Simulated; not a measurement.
# Zn6Ge3La2, PBE: a self-consistent calculation at fixed positions

Program: an electronic-structure code (development build), plane waves with its own PAW datasets. The cell is a slab in vacuum. It was generated, and needn't be a real material.

## Input

Lengths are in Å, energies in eV and positions fractional. Keys for the starting density, mixing and convergence are left out.

```yaml
crystal:
  lattice:
    - [4.239464, 0.0, 0.0]
    - [-0.121939, -7.862661, 0.0]
    - [0.0, 0.0, 22.33887346]
  atoms:
    - { symbol: Zn, position: [0.893569, 0.623192, 0.54333111] }
    - { symbol: Zn, position: [0.947403, 0.621492, 0.43641811] }
    - { symbol: Zn, position: [0.95467, 0.911587, 0.49304972] }
    - { symbol: Ge, position: [0.483887, 0.579464, 0.61949738] }
    - { symbol: Ge, position: [0.4339, 0.601127, 0.38050263] }
    - { symbol: Ge, position: [0.41892, 0.162088, 0.48838801] }
    - { symbol: La, position: [0.903525, 0.249505, 0.61129387] }
    - { symbol: La, position: [0.984055, 0.273993, 0.38159493] }
    - { symbol: Zn, position: [0.520144, 0.906925, 0.40133234] }
    - { symbol: Zn, position: [0.521945, 0.893106, 0.58393103] }
    - { symbol: Zn, position: [0.540872, 0.49092, 0.48608088] }
kpoints:
  mp_grid: { grid: [4, 3, 1], shift: [0.0, 0.0, 0.0] }
magnetization:
  spin_polarized: false
scf:
  occupations: { method: cold, width: 0.0546 }
  lower_state_search: "off"
hamiltonian:
  pseudopotentials: { kind: paw }
  xc: pbe
efield:
  axis: 3
  dipole_correction: true
  amplitude: 0.108
basis:
  ecutwfc: 420
```

## Result

- Free energy: -45297.4864 eV per cell, -4117.9533 eV per atom (its zero depends on the PAW datasets)
- Energy extrapolated to zero smearing: -45297.4844 eV per cell
- Valence electrons: 136
- k-points at the start of the run: 7
- Spin: not polarised

Electrons near each atom are the smooth valence density's integral over a sphere (radii in Å: Zn 1.40, Ge 1.40, La 1.40). The spheres may overlap, only waves up to 11 Å⁻¹ are summed, and the values aren't ionic charges.

| Atom | Electrons |
|---|---|
| Zn 1 | 11.51 |
| Zn 2 | 11.62 |
| Zn 3 | 11.16 |
| Ge 4 | 12.76 |
| Ge 5 | 13.01 |
| Ge 6 | 12.79 |
| La 7 | 8.11 |
| La 8 | 8.16 |
| Zn 9 | 11.09 |
| Zn 10 | 11.06 |
| Zn 11 | 11.49 |

Long-wave Fourier components of the smooth valence density, as its integral over the cell times exp(-iG·r), in electrons:

| h k l | d, Å | Re | Im |
|---|---|---|---|
| 0 0 1 | 22.339 | -117 | -5.33 |
| 0 0 2 | 11.169 | 68.6 | 8.35 |
| 0 1 0 | 7.863 | -16.3 | 19.2 |
| 0 0 3 | 7.446 | -16.7 | -8.31 |
| 0 1 1 | 7.417 | 13.0 | -16.4 |
| 0 1 -1 | 7.417 | 10.7 | -17.0 |
| 0 1 2 | 6.429 | -2.87 | 9.05 |
| 0 1 -2 | 6.429 | 0.12 | 10.9 |
| 0 0 4 | 5.585 | -16.6 | 6.29 |
| 0 1 3 | 5.407 | -7.86 | 1.30 |
| 0 1 -3 | 5.407 | -8.72 | -2.44 |
| 0 1 4 | 4.553 | 13.5 | -11.6 |
| 0 1 -4 | 4.553 | 9.47 | -6.03 |
| 0 0 5 | 4.468 | 22.2 | -4.13 |

This state isn't known to be the ground state.
